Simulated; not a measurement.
# Pd3Lu, BLYP: a self-consistent calculation at fixed positions

Program: an electronic-structure code (development build), plane waves with its own PAW datasets. The cell is a known structure type with other elements put in, then strained and with its atoms displaced. It was generated, and needn't be a real material.

## Input

Lengths are in Å, energies in eV and positions fractional. Keys for the starting density, mixing and convergence are left out.

```yaml
crystal:
  lattice:
    - [3.977097, -0.014857, 0.01606]
    - [-0.014857, 3.936305, -0.054187]
    - [0.01606, -0.054187, 3.93565]
  atoms:
    - { symbol: Pd, position: [0.974279, 0.487634, 0.522418] }
    - { symbol: Pd, position: [0.51823, 0.992424, 0.504169] }
    - { symbol: Pd, position: [0.500928, 0.491475, 0.993059] }
    - { symbol: Lu, position: [0.995405, 0.989712, 0.984596] }
kpoints:
  mp_grid: { grid: [5, 5, 5], shift: [0.5, 0.5, 0.5] }
magnetization:
  spin_polarized: false
scf:
  occupations: { method: fermi_dirac }
  lower_state_search: "off"
hamiltonian:
  pseudopotentials: { kind: paw }
  xc: blyp
basis:
  ecutwfc: 420
```

## Result

- Free energy: -35721.2859 eV per cell, -8930.3215 eV per atom (its zero depends on the PAW datasets)
- Energy extrapolated to zero smearing: -35721.2524 eV per cell
- Valence electrons: 79
- k-points at the start of the run: 63
- Spin: not polarised

Electrons near each atom are the smooth valence density's integral over a sphere (radii in Å: Pd 1.40, Lu 1.40). The spheres may overlap, only waves up to 11 Å⁻¹ are summed, and the values aren't ionic charges.

| Atom | Electrons |
|---|---|
| Pd 1 | 17.59 |
| Pd 2 | 17.58 |
| Pd 3 | 17.57 |
| Lu 4 | 23.25 |

Long-wave Fourier components of the smooth valence density, as its integral over the cell times exp(-iG·r), in electrons:

| h k l | d, Å | Re | Im |
|---|---|---|---|
| 1 0 0 | 3.977 | 5.70 | 4.49 |
| 0 1 0 | 3.935 | 5.79 | 0.11 |
| 0 0 1 | 3.934 | 5.83 | 4.84 |
| 0 1 -1 | 2.821 | 5.25 | 0.94 |
| 1 0 1 | 2.808 | 5.25 | -0.10 |
| 1 -1 0 | 2.808 | 5.64 | -0.37 |
| 1 1 0 | 2.787 | 5.72 | 0.21 |
| 1 0 -1 | 2.786 | 5.90 | -4.83 |
| 0 1 1 | 2.745 | 5.27 | 0.66 |
| 1 -1 1 | 2.313 | 41.2 | -1.49 |
| 1 1 -1 | 2.289 | 40.3 | 2.93 |
| 1 1 1 | 2.260 | 40.0 | 3.48 |
| 1 -1 -1 | 2.259 | 39.8 | -1.99 |
| 2 0 0 | 1.988 | 33.9 | 1.30 |

This state isn't known to be the ground state.
